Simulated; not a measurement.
# Au3In3Sm3, a composed functional: a self-consistent calculation at fixed positions

Program: an electronic-structure code (development build), plane waves with its own PAW datasets. The cell is disordered. It was generated, and needn't be a real material.

## Input

Lengths are in Å, energies in eV and positions fractional. Keys for the starting density, mixing and convergence are left out.

```yaml
crystal:
  lattice:
    - [6.916979, 0.341158, -0.06328]
    - [-0.213769, 6.171717, -0.116021]
    - [0.725718, -0.215895, 5.525105]
  atoms:
    - { symbol: Au, position: [0.479917, 0.53687, 0.113177] }
    - { symbol: Au, position: [0.542864, 0.173412, 0.702546] }
    - { symbol: In, position: [0.328682, 0.986053, 0.14123] }
    - { symbol: In, position: [0.044301, 0.010618, 0.838697] }
    - { symbol: In, position: [0.713454, 0.182915, 0.116976] }
    - { symbol: Sm, position: [0.78608, 0.628221, 0.705627] }
    - { symbol: Sm, position: [0.307077, 0.591503, 0.636878] }
    - { symbol: Sm, position: [0.040337, 0.509771, 0.165692] }
    - { symbol: Au, position: [0.9576, 0.979811, 0.376918] }
kpoints:
  mp_grid: { grid: [3, 3, 3], shift: [0.0, 0.5, 0.0] }
magnetization:
  spin_polarized: false
scf:
  occupations: { method: gaussian, width: 0.0923 }
  lower_state_search: standard
hamiltonian:
  pseudopotentials: { kind: paw }
  xc: { exchange: r2scan, correlation: pbesol }
basis:
  ecutwfc: 500
```

## Result

- Free energy: -81188.9279 eV per cell, -9020.9920 eV per atom (its zero depends on the PAW datasets)
- Energy extrapolated to zero smearing: -81188.9089 eV per cell
- Valence electrons: 144
- k-points at the start of the run: 14
- Spin: not polarised

Electrons near each atom are the smooth valence density's integral over a sphere (radii in Å: Au 1.40, In 1.40, Sm 1.40). The spheres may overlap, only waves up to 11 Å⁻¹ are summed, and the values aren't ionic charges.

| Atom | Electrons |
|---|---|
| Au 1 | 17.96 |
| Au 2 | 17.81 |
| In 3 | 11.48 |
| In 4 | 11.62 |
| In 5 | 11.62 |
| Sm 6 | 13.77 |
| Sm 7 | 13.76 |
| Sm 8 | 13.80 |
| Au 9 | 17.95 |

Long-wave Fourier components of the smooth valence density, as its integral over the cell times exp(-iG·r), in electrons:

| h k l | d, Å | Re | Im |
|---|---|---|---|
| 1 0 0 | 6.875 | -2.43 | 1.91 |
| 0 1 0 | 6.163 | 1.14 | -1.15 |
| 0 0 1 | 5.526 | 11.0 | -1.84 |
| 1 1 0 | 4.641 | 27.9 | 17.6 |
| 1 0 1 | 4.584 | -15.1 | -14.3 |
| 1 -1 0 | 4.539 | 5.79 | -8.42 |
| 0 1 -1 | 4.252 | -6.34 | -5.89 |
| 1 0 -1 | 4.074 | -4.06 | 8.08 |
| 0 1 1 | 3.989 | -6.97 | -7.97 |
| 1 -1 1 | 3.748 | 6.10 | 0.36 |
| 1 1 1 | 3.613 | -5.40 | -21.5 |
| 1 1 -1 | 3.498 | 8.57 | -3.23 |
| 2 0 0 | 3.437 | 22.7 | 7.97 |
| 1 -1 -1 | 3.308 | -19.4 | -4.34 |

This state isn't known to be the ground state.
